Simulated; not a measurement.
# Si4Pt4La2, PBE with spin-orbit coupling: a self-consistent calculation at fixed positions

Program: an electronic-structure code (development build), plane waves with its own PAW datasets. The cell is strained, with displaced atoms. It was generated, and needn't be a real material.

## Input

Lengths are in Å, energies in eV and positions fractional. Keys for the starting density, mixing and convergence are left out.

```yaml
crystal:
  lattice:
    - [-2.181434, 6.526417, 4.997505]
    - [4.371725, 0.005242, -0.002996]
    - [2.191918, 2.206923, -5.034089]
  atoms:
    - { symbol: Si, position: [0.174626, 0.344887, 0.42062] }
    - { symbol: Si, position: [0.69384, 0.352647, 0.958354] }
    - { symbol: Si, position: [0.30354, 0.614591, 0.059055] }
    - { symbol: Si, position: [0.811408, 0.653499, 0.55502] }
    - { symbol: Pt, position: [0.384493, 0.241508, 0.885983] }
    - { symbol: Pt, position: [0.863274, 0.242581, 0.37542] }
    - { symbol: Pt, position: [0.121063, 0.739344, 0.645673] }
    - { symbol: Pt, position: [0.615104, 0.731795, 0.137626] }
    - { symbol: La, position: [0.998787, 0.992237, 0.011128] }
    - { symbol: La, position: [0.501144, 0.028693, 0.515364] }
kpoints:
  mp_grid: { grid: [3, 5, 4], shift: [0.0, 0.5, 0.5] }
magnetization:
  noncollinear: true
  spin_orbit: true
scf:
  occupations: { method: fermi_dirac }
hamiltonian:
  pseudopotentials: { kind: paw_fr }
  xc: pbe
basis:
  ecutwfc: 420
```

## Result

- Free energy: -65294.3130 eV per cell, -6529.4313 eV per atom (its zero depends on the PAW datasets)
- Energy extrapolated to zero smearing: -65294.2188 eV per cell
- Valence electrons: 110
- k-points at the start of the run: 30
- Spin: spinor wavefunctions, with every site's spin moment under 0.01 μB

Electrons near each atom are the smooth valence density's integral over a sphere (radii in Å: Si 1.40, Pt 1.40, La 1.40). The spheres may overlap, only waves up to 11 Å⁻¹ are summed, and the values aren't ionic charges.

| Atom | Electrons |
|---|---|
| Si 1 | 3.46 |
| Si 2 | 3.63 |
| Si 3 | 3.66 |
| Si 4 | 3.65 |
| Pt 5 | 17.04 |
| Pt 6 | 17.18 |
| Pt 7 | 17.10 |
| Pt 8 | 17.10 |
| La 9 | 8.20 |
| La 10 | 8.19 |

Long-wave Fourier components of the smooth valence density, as its integral over the cell times exp(-iG·r), in electrons:

| h k l | d, Å | Re | Im |
|---|---|---|---|
| 1 0 0 | 7.985 | -1.47 | 1.33 |
| 0 0 1 | 5.336 | 1.52 | -0.70 |
| 1 0 -1 | 5.023 | -44.6 | -4.45 |
| 1 0 1 | 4.017 | 7.45 | -1.17 |
| 1 -1 -1 | 4.011 | 3.94 | 1.98 |
| 0 1 0 | 4.007 | 5.87 | -1.18 |
| 2 0 0 | 3.993 | 8.30 | -0.41 |
| 0 1 1 | 3.844 | -2.14 | 1.77 |
| 1 -1 0 | 3.836 | -0.98 | -2.33 |
| 2 0 -1 | 3.639 | 1.97 | -1.63 |
| 1 1 0 | 3.371 | 1.71 | 1.89 |
| 2 -1 -1 | 3.370 | 1.81 | 0.77 |
| 1 1 1 | 3.093 | -31.9 | -1.93 |
| 2 -1 0 | 3.086 | -31.6 | 1.43 |

This state isn't known to be the ground state.
